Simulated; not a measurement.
# Si, a composed functional: a self-consistent calculation at fixed positions

Program: an electronic-structure code (development build), plane waves with its own PAW datasets. The cell is a known structure type with other elements put in, at an estimated volume. It was generated, and needn't be a real material.

## Input

Lengths are in Å, energies in eV and positions fractional. Keys for the starting density, mixing and convergence are left out.

```yaml
crystal:
  lattice:
    - [0.0, 1.953247, 1.953247]
    - [1.953247, 0.0, 1.953247]
    - [1.953247, 1.953247, 0.0]
  atoms:
    - { symbol: Si, position: [0.0, 0.0, 0.0] }
kpoints:
  mp_grid: { grid: [8, 8, 8], shift: [0.0, 0.0, 0.0] }
magnetization:
  spin_polarized: false
scf:
  occupations: { method: fermi_dirac }
  lower_state_search: "off"
hamiltonian:
  pseudopotentials: { kind: paw }
  xc: { exchange: r2scan, correlation: pbe }
basis:
  ecutwfc: 500
```

## Result

- Free energy: -638.1241 eV per cell, -638.1241 eV per atom (its zero depends on the PAW datasets)
- Energy extrapolated to zero smearing: -638.1113 eV per cell
- Valence electrons: 4
- k-points at the start of the run: 29
- Spin: not polarised

Electrons near each atom are the smooth valence density's integral over a sphere (radii in Å: Si 1.40). The spheres may overlap, only waves up to 11 Å⁻¹ are summed, and the values aren't ionic charges.

| Atom | Electrons |
|---|---|
| Si 1 | 3.30 |

Long-wave Fourier components of the smooth valence density, as its integral over the cell times exp(-iG·r), in electrons:

| h k l | d, Å | Re | Im |
|---|---|---|---|
| 0 0 1 | 2.255 | 0.21 | 0.00 |
| 0 1 0 | 2.255 | 0.21 | 0.00 |
| 1 0 0 | 2.255 | 0.21 | 0.00 |
| 1 1 1 | 2.255 | 0.21 | 0.00 |
| 0 1 1 | 1.953 | -0.08 | 0.00 |
| 1 0 1 | 1.953 | -0.08 | 0.00 |
| 1 1 0 | 1.953 | -0.08 | 0.00 |
| 0 1 -1 | 1.381 | -0.14 | 0.00 |
| 1 0 -1 | 1.381 | -0.14 | 0.00 |
| 1 1 2 | 1.381 | -0.14 | 0.00 |
| 1 2 1 | 1.381 | -0.14 | 0.00 |
| 1 -1 0 | 1.381 | -0.14 | 0.00 |
| 2 1 1 | 1.381 | -0.14 | 0.00 |
| 0 1 2 | 1.178 | -0.10 | 0.00 |

This state isn't known to be the ground state.
